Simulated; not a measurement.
# BaTiO3, r2SCANh: a self-consistent calculation at fixed positions

Program: an electronic-structure code (development build), plane waves with its own PAW datasets. The cell matches entry 9014645 of the Crystallography Open Database, at 1.031 times its volume per atom.

## Input

Lengths are in Å, energies in eV and positions fractional. Keys for the starting density, mixing and convergence are left out.

```yaml
crystal:
  lattice:
    - [-4.02636803, 0.0, 0.0]
    - [0.0, -2.86599008, 2.87432468]
    - [0.0, 2.86599008, 2.87432468]
  atoms:
    - { symbol: Ba, position: [0.0, 0.0, 0.0], spin: 0.0 }
    - { symbol: Ti, position: [0.5, 0.5124, 0.5124], spin: 1.0 }
    - { symbol: O, position: [0.0, 0.4874, 0.4874], spin: 0.0 }
    - { symbol: O, position: [0.5, 0.99184, 0.50524], spin: 0.0 }
    - { symbol: O, position: [0.5, 0.50524, 0.99184], spin: 0.0 }
kpoints:
  mp_grid: { grid: [3, 3, 3], shift: [0, 0, 0] }
magnetization:
  spin_polarized: true
scf:
  occupations: { method: gaussian, width: 0.063 }
hamiltonian:
  pseudopotentials: { kind: paw }
  xc: r2scanh
basis:
  ecutwfc: 500
```

## Result

The hybrid ran on the mesh above. Its free energy and density were then corrected to a 5×5×5 mesh, by adding the change that an r2SCAN run showed between the two meshes.

- Free energy: -10182.7322 eV per cell, -2036.5464 eV per atom (its zero depends on the PAW datasets)
- Valence electrons: 40
- k-points at the start of the run: 8
- Spin: collinear, with every site's spin moment under 0.01 μB

Electrons near each atom are the smooth valence density's integral over a sphere (radii in Å: Ba 1.40, Ti 1.40, O 0.95). The spheres may overlap, only waves up to 11 Å⁻¹ are summed, and the values aren't ionic charges.

| Atom | Electrons |
|---|---|
| Ba 1 | 7.41 |
| Ti 2 | 11.47 |
| O 3 | 5.74 |
| O 4 | 5.73 |
| O 5 | 5.73 |

Long-wave Fourier components of the smooth valence density, as its integral over the cell times exp(-iG·r), in electrons:

| h k l | d, Å | Re | Im |
|---|---|---|---|
| 0 0 1 | 4.059 | -8.47 | 0.71 |
| 0 1 0 | 4.059 | -8.47 | 0.71 |
| 1 0 0 | 4.026 | -8.50 | 0.00 |
| 0 1 1 | 2.874 | 5.42 | -0.56 |
| 0 1 -1 | 2.866 | 5.57 | 0.00 |
| 1 0 1 | 2.858 | 5.50 | -1.27 |
| 1 0 -1 | 2.858 | 5.50 | 1.27 |
| 1 1 0 | 2.858 | 5.50 | -1.27 |
| 1 -1 0 | 2.858 | 5.50 | 1.27 |
| 1 1 1 | 2.339 | 7.31 | 1.63 |
| 1 -1 -1 | 2.339 | 7.31 | -1.63 |
| 1 1 -1 | 2.335 | 7.24 | 0.00 |
| 1 -1 1 | 2.335 | 7.24 | 0.00 |
| 0 0 2 | 2.030 | 15.0 | -0.12 |

This state isn't known to be the ground state. A hybrid can settle in a wrong state on a partly filled d or f shell, so these values are doubtful.
